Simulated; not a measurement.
# Au2SmSi2, a composed functional: a self-consistent calculation at fixed positions

Program: an electronic-structure code (development build), plane waves with its own PAW datasets. The cell is a known structure type with other elements put in, then strained and with its atoms displaced. It was generated, and needn't be a real material.

## Input

Lengths are in Å, energies in eV and positions fractional. Keys for the starting density, mixing and convergence are left out.

```yaml
crystal:
  lattice:
    - [-0.043554, 4.459516, 0.051041]
    - [4.441927, -0.043554, 0.013404]
    - [2.183127, 2.146826, -5.177462]
  atoms:
    - { symbol: Au, position: [0.729792, 0.265101, 0.505627] }
    - { symbol: Au, position: [0.237831, 0.745347, 0.494106] }
    - { symbol: Sm, position: [0.006635, 0.005237, 0.995125] }
    - { symbol: Si, position: [0.399769, 0.425461, 0.243353] }
    - { symbol: Si, position: [0.605526, 0.595784, 0.791535] }
kpoints:
  mp_grid: { grid: [4, 5, 4], shift: [0.5, 0.0, 0.0] }
magnetization:
  spin_polarized: false
scf:
  occupations: { method: fermi_dirac }
  lower_state_search: standard
hamiltonian:
  pseudopotentials: { kind: paw }
  xc: { exchange: r2scan, correlation: pbe }
basis:
  ecutwfc: 500
```

## Result

- Free energy: -35856.2387 eV per cell, -7171.2477 eV per atom (its zero depends on the PAW datasets)
- Energy extrapolated to zero smearing: -35856.1560 eV per cell
- Valence electrons: 62
- k-points at the start of the run: 40
- Spin: not polarised

Electrons near each atom are the smooth valence density's integral over a sphere (radii in Å: Au 1.40, Sm 1.40, Si 1.40). The spheres may overlap, only waves up to 11 Å⁻¹ are summed, and the values aren't ionic charges.

| Atom | Electrons |
|---|---|
| Au 1 | 17.94 |
| Au 2 | 17.95 |
| Sm 3 | 13.60 |
| Si 4 | 3.54 |
| Si 5 | 3.35 |

Long-wave Fourier components of the smooth valence density, as its integral over the cell times exp(-iG·r), in electrons:

| h k l | d, Å | Re | Im |
|---|---|---|---|
| 0 0 1 | 5.209 | -18.7 | 0.26 |
| 1 0 0 | 4.133 | 7.06 | -0.48 |
| 0 1 0 | 4.095 | 5.74 | -0.06 |
| 0 1 1 | 4.076 | 11.3 | 0.34 |
| 1 0 1 | 4.064 | 7.80 | 0.20 |
| 1 -1 0 | 3.178 | -12.8 | -3.27 |
| 1 1 1 | 3.116 | -13.0 | -2.57 |
| 1 0 -1 | 2.771 | 10.0 | -0.37 |
| 0 1 -1 | 2.744 | 8.95 | -0.50 |
| 1 -1 -1 | 2.727 | 29.0 | 2.53 |
| 0 1 2 | 2.727 | 5.87 | 0.04 |
| 1 0 2 | 2.709 | 9.57 | 0.08 |
| 1 1 0 | 2.699 | 29.4 | 0.85 |
| 1 -1 1 | 2.698 | 29.1 | 3.01 |

This state isn't known to be the ground state.
